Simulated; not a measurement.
# VAs, PBE: a self-consistent calculation at fixed positions

Program: an electronic-structure code (development build), plane waves with its own PAW datasets. The cell is a known structure type with other elements put in, at an estimated volume. It was generated, and needn't be a real material.

## Input

Lengths are in Å, energies in eV and positions fractional. Keys for the starting density, mixing and convergence are left out.

```yaml
crystal:
  lattice:
    - [0.0, 2.842726, 2.842726]
    - [2.842726, 0.0, 2.842726]
    - [2.842726, 2.842726, 0.0]
  atoms:
    - { symbol: V, position: [0.0, 0.0, 0.0] }
    - { symbol: As, position: [0.25, 0.25, 0.25] }
kpoints:
  mp_grid: { grid: [6, 6, 6], shift: [0.0, 0.0, 0.0] }
magnetization:
  spin_polarized: false
scf:
  occupations: { method: fermi_dirac, width: 0.0182 }
  lower_state_search: "off"
hamiltonian:
  pseudopotentials: { kind: paw }
  xc: pbe
basis:
  ecutwfc: 420
```

## Result

- Free energy: -7767.8561 eV per cell, -3883.9281 eV per atom (its zero depends on the PAW datasets)
- Energy extrapolated to zero smearing: -7767.8529 eV per cell
- Valence electrons: 28
- k-points at the start of the run: 16
- Spin: not polarised

Electrons near each atom are the smooth valence density's integral over a sphere (radii in Å: V 1.40, As 1.40). The spheres may overlap, only waves up to 11 Å⁻¹ are summed, and the values aren't ionic charges.

| Atom | Electrons |
|---|---|
| V 1 | 12.05 |
| As 2 | 14.30 |

Long-wave Fourier components of the smooth valence density, as its integral over the cell times exp(-iG·r), in electrons:

| h k l | d, Å | Re | Im |
|---|---|---|---|
| 0 1 0 | 3.283 | 8.77 | -10.7 |
| 1 0 0 | 3.283 | 8.77 | -10.7 |
| 1 1 1 | 3.283 | 8.77 | 10.7 |
| 0 0 1 | 3.283 | 8.77 | -10.7 |
| 0 1 1 | 2.843 | -1.75 | 0.00 |
| 1 0 1 | 2.843 | -1.75 | 0.00 |
| 1 1 0 | 2.843 | -1.75 | 0.00 |
| 1 1 2 | 2.010 | 13.0 | 0.00 |
| 1 -1 0 | 2.010 | 13.0 | 0.00 |
| 0 1 -1 | 2.010 | 13.0 | 0.00 |
| 1 0 -1 | 2.010 | 13.0 | 0.00 |
| 1 2 1 | 2.010 | 13.0 | 0.00 |
| 2 1 1 | 2.010 | 13.0 | 0.00 |
| 1 -1 1 | 1.714 | 4.67 | -5.95 |

This state isn't known to be the ground state.
